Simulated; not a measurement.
# Yb3PtIn3Bi2, PBE: a self-consistent calculation at fixed positions

Program: an electronic-structure code (development build), plane waves with its own PAW datasets. The cell is a known structure type with other elements put in, then strained and with its atoms displaced. It was generated, and needn't be a real material.

## Input

Lengths are in Å, energies in eV and positions fractional. Keys for the starting density, mixing and convergence are left out.

```yaml
crystal:
  lattice:
    - [7.714627, 0.060834, 0.199944]
    - [-3.80463, 6.618204, 0.049228]
    - [0.120836, 0.104118, 4.630766]
  atoms:
    - { symbol: Yb, position: [0.334503, 0.972072, 0.494822] }
    - { symbol: Yb, position: [0.594997, 0.564766, 0.444291] }
    - { symbol: Yb, position: [0.011247, 0.382487, 0.569717] }
    - { symbol: Pt, position: [0.998436, 0.956523, 0.480263] }
    - { symbol: In, position: [0.706807, 0.951864, 0.034936] }
    - { symbol: In, position: [0.249442, 0.221239, 0.061305] }
    - { symbol: In, position: [0.041083, 0.757224, 0.953216] }
    - { symbol: Bi, position: [0.323267, 0.665151, 0.091836] }
    - { symbol: Bi, position: [0.655801, 0.337878, 0.000327] }
kpoints:
  mp_grid: { grid: [3, 3, 4], shift: [0.0, 0.5, 0.5] }
magnetization:
  spin_polarized: false
scf:
  occupations: { method: fermi_dirac }
  lower_state_search: "off"
hamiltonian:
  pseudopotentials: { kind: paw }
  xc: pbe
basis:
  ecutwfc: 420
```

## Result

- Free energy: -95497.0280 eV per cell, -10610.7809 eV per atom (its zero depends on the PAW datasets)
- Energy extrapolated to zero smearing: -95496.8852 eV per cell
- Valence electrons: 159
- k-points at the start of the run: 18
- Spin: not polarised

Electrons near each atom are the smooth valence density's integral over a sphere (radii in Å: Yb 1.40, Pt 1.40, In 1.40, Bi 1.40). The spheres may overlap, only waves up to 11 Å⁻¹ are summed, and the values aren't ionic charges.

| Atom | Electrons |
|---|---|
| Yb 1 | 22.25 |
| Yb 2 | 22.08 |
| Yb 3 | 21.99 |
| Pt 4 | 16.99 |
| In 5 | 11.47 |
| In 6 | 11.56 |
| In 7 | 11.62 |
| Bi 8 | 13.16 |
| Bi 9 | 13.06 |

Long-wave Fourier components of the smooth valence density, as its integral over the cell times exp(-iG·r), in electrons:

| h k l | d, Å | Re | Im |
|---|---|---|---|
| 1 0 0 | 6.707 | 3.98 | -12.1 |
| 0 1 0 | 6.643 | 1.11 | 5.85 |
| 1 -1 0 | 6.626 | 4.68 | -11.9 |
| 0 0 1 | 4.623 | -21.8 | -10.0 |
| 1 0 1 | 3.932 | -11.5 | 23.6 |
| 0 1 1 | 3.876 | 6.16 | -2.38 |
| 1 1 0 | 3.863 | 10.3 | -25.2 |
| 2 -1 0 | 3.853 | -13.2 | 25.3 |
| 1 -1 1 | 3.831 | -7.34 | -8.41 |
| 1 -2 0 | 3.817 | -3.86 | -20.7 |
| 1 -1 -1 | 3.752 | -8.44 | 19.3 |
| 0 1 -1 | 3.718 | -8.91 | 1.11 |
| 1 0 -1 | 3.692 | -6.95 | -11.1 |
| 2 0 0 | 3.354 | 10.1 | -12.9 |

This state isn't known to be the ground state.
